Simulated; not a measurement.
# O2S2Pr2Ru2, r2SCAN: a self-consistent calculation at fixed positions

Program: an electronic-structure code (development build), plane waves with its own PAW datasets. The cell is a known structure type with other elements put in, at an estimated volume. It was generated, and needn't be a real material.

## Input

Lengths are in Å, energies in eV and positions fractional. Keys for the starting density, mixing and convergence are left out.

```yaml
crystal:
  lattice:
    - [3.967794, 0.0, 0.0]
    - [0.0, 3.967794, 0.0]
    - [0.0, 0.0, 8.49524]
  atoms:
    - { symbol: O, position: [0.75, 0.25, 0.0] }
    - { symbol: O, position: [0.25, 0.75, 0.0] }
    - { symbol: S, position: [0.25, 0.25, 0.6678] }
    - { symbol: S, position: [0.75, 0.75, 0.3322] }
    - { symbol: Pr, position: [0.25, 0.25, 0.14671] }
    - { symbol: Pr, position: [0.75, 0.75, 0.85329] }
    - { symbol: Ru, position: [0.75, 0.25, 0.5] }
    - { symbol: Ru, position: [0.25, 0.75, 0.5] }
kpoints:
  mp_grid: { grid: [5, 5, 2], shift: [0.0, 0.0, 0.0] }
magnetization:
  spin_polarized: false
scf:
  occupations: { method: gaussian, width: 0.1429 }
  lower_state_search: standard
hamiltonian:
  pseudopotentials: { kind: paw }
  xc: r2scan
basis:
  ecutwfc: 500
```

## Result

- Free energy: -28635.8517 eV per cell, -3579.4815 eV per atom (its zero depends on the PAW datasets)
- Energy extrapolated to zero smearing: -28635.7312 eV per cell
- Valence electrons: 82
- k-points at the start of the run: 26 (the crystal's symmetry wasn't imposed)
- Spin: not polarised

Electrons near each atom are the smooth valence density's integral over a sphere (radii in Å: O 0.95, S 1.32, Pr 1.40, Ru 1.40). The spheres may overlap, only waves up to 11 Å⁻¹ are summed, and the values aren't ionic charges.

| Atom | Electrons |
|---|---|
| O 1 | 5.74 |
| O 2 | 5.74 |
| S 3 | 5.54 |
| S 4 | 5.54 |
| Pr 5 | 10.43 |
| Pr 6 | 10.43 |
| Ru 7 | 15.26 |
| Ru 8 | 15.26 |

Long-wave Fourier components of the smooth valence density, as its integral over the cell times exp(-iG·r), in electrons:

| h k l | d, Å | Re | Im |
|---|---|---|---|
| 0 0 1 | 8.495 | -9.73 | 0.00 |
| 0 0 2 | 4.248 | 26.7 | 0.00 |
| 0 1 1 | 3.595 | -5.30 | 0.00 |
| 0 1 -1 | 3.595 | 5.31 | 0.00 |
| 1 0 1 | 3.595 | -5.30 | 0.00 |
| 1 0 -1 | 3.595 | 5.31 | 0.00 |
| 0 1 2 | 2.900 | -14.3 | 0.00 |
| 0 1 -2 | 2.900 | 14.3 | 0.00 |
| 1 0 2 | 2.900 | -14.3 | 0.00 |
| 1 0 -2 | 2.900 | 14.3 | 0.00 |
| 0 0 3 | 2.832 | -14.4 | 0.00 |
| 1 1 0 | 2.806 | 12.2 | 0.00 |
| 1 -1 0 | 2.806 | -12.2 | 0.00 |
| 1 1 1 | 2.664 | -12.4 | 0.00 |

This state isn't known to be the ground state.
